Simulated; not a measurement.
# Yb4Mn4Si4, a composed functional: a self-consistent calculation at fixed positions

Program: an electronic-structure code (development build), plane waves with its own PAW datasets. The cell is strained, with displaced atoms. It was generated, and needn't be a real material.

## Input

Lengths are in Å, energies in eV and positions fractional. Keys for the starting density, mixing and convergence are left out.

```yaml
crystal:
  lattice:
    - [7.070481, 0.045185, 0.194689]
    - [0.026267, 4.029971, 0.11069]
    - [0.22348, 0.218572, 7.719763]
  atoms:
    - { symbol: Yb, position: [0.021382, 0.263901, 0.682612] }
    - { symbol: Yb, position: [0.469692, 0.739751, 0.197908] }
    - { symbol: Yb, position: [0.509955, 0.228678, 0.833845] }
    - { symbol: Yb, position: [0.985853, 0.751043, 0.311159] }
    - { symbol: Mn, position: [0.127386, 0.222347, 0.047326] }
    - { symbol: Mn, position: [0.374033, 0.783314, 0.558332] }
    - { symbol: Mn, position: [0.638038, 0.343374, 0.439234] }
    - { symbol: Mn, position: [0.857936, 0.758474, 0.93247] }
    - { symbol: Si, position: [0.275922, 0.274465, 0.38389] }
    - { symbol: Si, position: [0.220248, 0.735953, 0.882308] }
    - { symbol: Si, position: [0.783553, 0.295327, 0.075404] }
    - { symbol: Si, position: [0.704381, 0.738862, 0.643631] }
kpoints:
  mp_grid: { grid: [3, 5, 3], shift: [0.0, 0.0, 0.5] }
magnetization:
  spin_polarized: false
scf:
  occupations: { method: fermi_dirac }
  lower_state_search: standard
hamiltonian:
  pseudopotentials: { kind: paw }
  xc: { exchange: r2scan, correlation: pbesol }
basis:
  ecutwfc: 500
```

## Result

- Free energy: -73465.5194 eV per cell, -6122.1266 eV per atom (its zero depends on the PAW datasets)
- Energy extrapolated to zero smearing: -73465.0939 eV per cell
- Valence electrons: 172
- k-points at the start of the run: 23
- Spin: not polarised

Electrons near each atom are the smooth valence density's integral over a sphere (radii in Å: Yb 1.40, Mn 1.40, Si 1.40). The spheres may overlap, only waves up to 11 Å⁻¹ are summed, and the values aren't ionic charges.

| Atom | Electrons |
|---|---|
| Yb 1 | 22.09 |
| Yb 2 | 22.16 |
| Yb 3 | 22.15 |
| Yb 4 | 22.06 |
| Mn 5 | 14.57 |
| Mn 6 | 14.51 |
| Mn 7 | 14.41 |
| Mn 8 | 14.73 |
| Si 9 | 3.55 |
| Si 10 | 3.57 |
| Si 11 | 3.70 |
| Si 12 | 3.55 |

Long-wave Fourier components of the smooth valence density, as its integral over the cell times exp(-iG·r), in electrons:

| h k l | d, Å | Re | Im |
|---|---|---|---|
| 0 0 1 | 7.702 | 1.85 | 0.44 |
| 1 0 0 | 7.062 | -0.39 | -2.35 |
| 1 0 1 | 5.356 | 0.12 | 1.74 |
| 1 0 -1 | 5.066 | 2.77 | -0.95 |
| 0 1 0 | 4.025 | -3.00 | 2.23 |
| 0 0 2 | 3.851 | -13.5 | 6.86 |
| 0 1 1 | 3.651 | 53.3 | 0.22 |
| 2 0 0 | 3.531 | 58.5 | 2.43 |
| 1 1 0 | 3.513 | 0.13 | -9.44 |
| 0 1 -1 | 3.489 | -38.0 | -9.24 |
| 1 -1 0 | 3.481 | 2.75 | -4.77 |
| 1 0 2 | 3.463 | -23.9 | -2.14 |
| 1 0 -2 | 3.304 | 20.9 | 6.32 |
| 1 1 1 | 3.292 | -23.8 | -1.49 |

This state isn't known to be the ground state.
